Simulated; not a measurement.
# Ni4O8H4, PBE +U: a self-consistent calculation at fixed positions

Program: an electronic-structure code (development build), plane waves with its own PAW datasets. The cell is a known structure type with other elements put in, at an estimated volume. It was generated, and needn't be a real material.

## Input

Lengths are in Å, energies in eV and positions fractional. Keys for the starting density, mixing and convergence are left out.

```yaml
crystal:
  lattice:
    - [9.83466701, 0.0, 0.0]
    - [0.0, 2.98194517, 0.0]
    - [0.0, 0.0, 4.54655015]
  atoms:
    - { symbol: Ni, position: [0.8522, 0.25, 0.05] }
    - { symbol: Ni, position: [0.6478, 0.75, 0.55] }
    - { symbol: Ni, position: [0.3522, 0.25, 0.45] }
    - { symbol: Ni, position: [0.1478, 0.75, 0.95] }
    - { symbol: O, position: [0.2008, 0.25, 0.7045] }
    - { symbol: O, position: [0.2992, 0.75, 0.2045] }
    - { symbol: O, position: [0.7008, 0.25, 0.7955] }
    - { symbol: O, position: [0.7992, 0.75, 0.2955] }
    - { symbol: O, position: [0.0521, 0.25, 0.2019] }
    - { symbol: O, position: [0.4479, 0.75, 0.7019] }
    - { symbol: O, position: [0.5521, 0.25, 0.2981] }
    - { symbol: O, position: [0.9479, 0.75, 0.7981] }
    - { symbol: H, position: [0.0828, 0.25, 0.4062] }
    - { symbol: H, position: [0.4172, 0.75, 0.9062] }
    - { symbol: H, position: [0.5828, 0.25, 0.0938] }
    - { symbol: H, position: [0.9172, 0.75, 0.5938] }
kpoints:
  mp_grid: { grid: [2, 6, 4], shift: [0.5, 0.0, 0.5] }
magnetization:
  spin_polarized: true
scf:
  occupations: { method: gaussian, width: 0.0656 }
hamiltonian:
  pseudopotentials: { kind: paw }
  xc: pbe
  hubbard:
    projectors: all-electron-ortho-atomic
    sites: [{ species: Ni, l: d, u: 2.46, j: 0.44 }]
basis:
  ecutwfc: 420
```

## Result

- Free energy: -27951.6074 eV per cell, -1746.9755 eV per atom (its zero depends on the PAW datasets)
- Energy extrapolated to zero smearing: -27951.6062 eV per cell
- Valence electrons: 124
- k-points at the start of the run: 24 (the crystal's symmetry wasn't imposed)
- Spin: collinear
- Total spin moment of the cell: about 4.0 μB

Electrons near each atom are the smooth valence density's integral over a sphere (radii in Å: Ni 1.38, O 0.95, H 0.66). The spheres may overlap, only waves up to 11 Å⁻¹ are summed, and the values aren't ionic charges. The spin moments are the program's own, from other spheres that don't overlap.

| Atom | Electrons | Spin moment, μB |
|---|---|---|
| Ni 1 | 18.03 | 1.01 |
| Ni 2 | 18.03 | 1.01 |
| Ni 3 | 18.03 | 1.01 |
| Ni 4 | 18.03 | 1.01 |
| O 5 | 5.63 | -0.07 |
| O 6 | 5.63 | -0.07 |
| O 7 | 5.63 | -0.07 |
| O 8 | 5.63 | -0.07 |
| O 9 | 5.81 | 0.01 |
| O 10 | 5.81 | 0.01 |
| O 11 | 5.81 | 0.01 |
| O 12 | 5.81 | 0.01 |
| H 13 | 1.03 | 0.00 |
| H 14 | 1.03 | 0.00 |
| H 15 | 1.03 | 0.00 |
| H 16 | 1.03 | 0.00 |

Long-wave Fourier components of the smooth valence density, as its integral over the cell times exp(-iG·r), in electrons:

| h k l | d, Å | Re | Im |
|---|---|---|---|
| 2 0 0 | 4.917 | -16.9 | 0.00 |
| 1 0 1 | 4.127 | 36.5 | 0.00 |
| 1 0 -1 | 4.127 | 36.5 | 0.00 |
| 2 0 1 | 3.338 | 15.0 | 0.00 |
| 2 0 -1 | 3.338 | -15.0 | 0.00 |
| 3 0 1 | 2.659 | -38.6 | 0.00 |
| 3 0 -1 | 2.659 | -38.6 | 0.00 |
| 2 1 0 | 2.550 | 27.1 | 0.00 |
| 2 -1 0 | 2.550 | -27.1 | 0.00 |
| 0 1 1 | 2.494 | -16.0 | 0.00 |
| 0 1 -1 | 2.494 | 16.0 | 0.00 |
| 4 0 0 | 2.459 | -32.5 | 0.00 |
| 1 1 1 | 2.417 | 39.7 | 0.00 |
| 1 1 -1 | 2.417 | 39.7 | 0.00 |

This state isn't known to be the ground state.
